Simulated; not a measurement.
# S2TlCo2, r2SCAN +U: a self-consistent calculation at fixed positions

Program: an electronic-structure code (development build), plane waves with its own PAW datasets. The cell is strained, with displaced atoms. It was generated, and needn't be a real material.

## Input

Lengths are in Å, energies in eV and positions fractional. Keys for the starting density, mixing and convergence are left out.

```yaml
crystal:
  lattice:
    - [0.002016, 3.75126, 0.00779]
    - [3.7167, 0.002016, 0.003949]
    - [1.85252, 1.863148, -6.446626]
  atoms:
    - { symbol: S, position: [0.358585, 0.278527, 0.340714] }
    - { symbol: S, position: [0.666363, 0.667325, 0.691109] }
    - { symbol: Tl, position: [0.963162, 0.033317, 0.045318] }
    - { symbol: Co, position: [0.751047, 0.234161, 0.494958] }
    - { symbol: Co, position: [0.290757, 0.73941, 0.468259] }
kpoints:
  mp_grid: { grid: [5, 5, 3], shift: [0.5, 0.0, 0.5] }
magnetization:
  spin_polarized: true
scf:
  occupations: { method: fermi_dirac }
hamiltonian:
  pseudopotentials: { kind: paw }
  xc: r2scan
  hubbard:
    projectors: all-electron-ortho-atomic
    sites: [{ species: Co, l: d, u_eff: 2.92 }]
basis:
  ecutwfc: 500
```

## Result

- Free energy: -23531.0570 eV per cell, -4706.2114 eV per atom (its zero depends on the PAW datasets)
- Energy extrapolated to zero smearing: -23531.0382 eV per cell
- Valence electrons: 59
- k-points at the start of the run: 38
- Spin: collinear
- Total spin moment of the cell: about -0.4 μB

Electrons near each atom are the smooth valence density's integral over a sphere (radii in Å: S 1.32, Tl 1.40, Co 1.39). The spheres may overlap, only waves up to 11 Å⁻¹ are summed, and the values aren't ionic charges. The spin moments are the program's own, from other spheres that don't overlap.

| Atom | Electrons | Spin moment, μB |
|---|---|---|
| S 1 | 6.27 | -0.03 |
| S 2 | 5.57 | -0.03 |
| Tl 3 | 11.17 | 0.00 |
| Co 4 | 17.33 | -1.84 |
| Co 5 | 17.45 | 1.53 |

Long-wave Fourier components of the smooth valence density, as the integral over the cell of the density times exp(-iG·r), in electrons:

| h k l | d, Å | Re | Im |
|---|---|---|---|
| 0 0 1 | 6.452 | -25.1 | -6.21 |
| 1 0 0 | 3.606 | 0.68 | 2.58 |
| 1 0 1 | 3.598 | 6.04 | 0.16 |
| 0 1 0 | 3.574 | 6.08 | -2.00 |
| 0 1 1 | 3.570 | 4.26 | -3.81 |
| 0 0 2 | 3.226 | 27.8 | 2.59 |
| 1 0 -1 | 2.833 | 15.3 | 2.07 |
| 1 0 2 | 2.821 | 11.7 | -3.41 |
| 0 1 -1 | 2.815 | 8.50 | 1.79 |
| 0 1 2 | 2.809 | 5.64 | -5.71 |
| 1 1 1 | 2.642 | -13.6 | -3.12 |
| 1 -1 0 | 2.639 | -13.6 | 6.48 |
| 1 1 0 | 2.449 | 25.7 | -1.14 |
| 1 -1 -1 | 2.444 | 24.2 | -3.42 |

This state isn't known to be the ground state.
